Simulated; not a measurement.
# FAu2As2, a composed functional: a self-consistent calculation at fixed positions

Program: an electronic-structure code (development build), plane waves with its own PAW datasets. The cell is a known structure type with other elements put in, then strained and with its atoms displaced. It was generated, and needn't be a real material.

## Input

Lengths are in Å, energies in eV and positions fractional. Keys for the starting density, mixing and convergence are left out.

```yaml
crystal:
  lattice:
    - [-3.1e-05, 4.258211, 1.2e-05]
    - [4.258237, -3.1e-05, -2.6e-05]
    - [2.129132, 2.129076, -4.916708]
  atoms:
    - { symbol: F, position: [0.019585, 0.022871, 0.984078] }
    - { symbol: Au, position: [0.695732, 0.264881, 0.509843] }
    - { symbol: Au, position: [0.305113, 0.755199, 0.475657] }
    - { symbol: As, position: [0.358261, 0.436625, 0.226069] }
    - { symbol: As, position: [0.54264, 0.616402, 0.796291] }
kpoints:
  mp_grid: { grid: [5, 5, 4], shift: [0.5, 0.5, 0.5] }
magnetization:
  spin_polarized: false
scf:
  occupations: { method: fermi_dirac }
  lower_state_search: "off"
hamiltonian:
  pseudopotentials: { kind: paw }
  xc: { exchange: r2scan, correlation: pbesol }
basis:
  ecutwfc: 500
```

## Result

- Free energy: -36902.5692 eV per cell, -7380.5138 eV per atom (its zero depends on the PAW datasets)
- Energy extrapolated to zero smearing: -36902.5347 eV per cell
- Valence electrons: 75
- k-points at the start of the run: 50
- Spin: not polarised

Electrons near each atom are the smooth valence density's integral over a sphere (radii in Å: F 0.96, Au 1.40, As 1.40). The spheres may overlap, only waves up to 11 Å⁻¹ are summed, and the values aren't ionic charges.

| Atom | Electrons |
|---|---|
| F 1 | 6.65 |
| Au 2 | 17.99 |
| Au 3 | 18.13 |
| As 4 | 14.65 |
| As 5 | 14.50 |

Long-wave Fourier components of the smooth valence density, as its integral over the cell times exp(-iG·r), in electrons:

| h k l | d, Å | Re | Im |
|---|---|---|---|
| 0 0 1 | 4.917 | -18.9 | -1.16 |
| 0 1 1 | 3.908 | -5.73 | 3.48 |
| 1 0 0 | 3.908 | -21.6 | -6.61 |
| 0 1 0 | 3.908 | -13.9 | 2.37 |
| 1 0 1 | 3.908 | -3.22 | -3.78 |
| 1 -1 0 | 3.011 | 1.61 | 8.08 |
| 1 1 1 | 3.011 | 2.15 | 0.99 |
| 0 1 2 | 2.597 | 9.37 | -2.77 |
| 1 0 -1 | 2.597 | 19.9 | 0.79 |
| 1 0 2 | 2.597 | 11.8 | 1.80 |
| 0 1 -1 | 2.597 | 9.56 | -1.66 |
| 1 -1 -1 | 2.568 | 25.9 | 1.75 |
| 1 -1 1 | 2.568 | 28.1 | 4.26 |
| 1 1 2 | 2.568 | 25.3 | 0.18 |

This state isn't known to be the ground state.
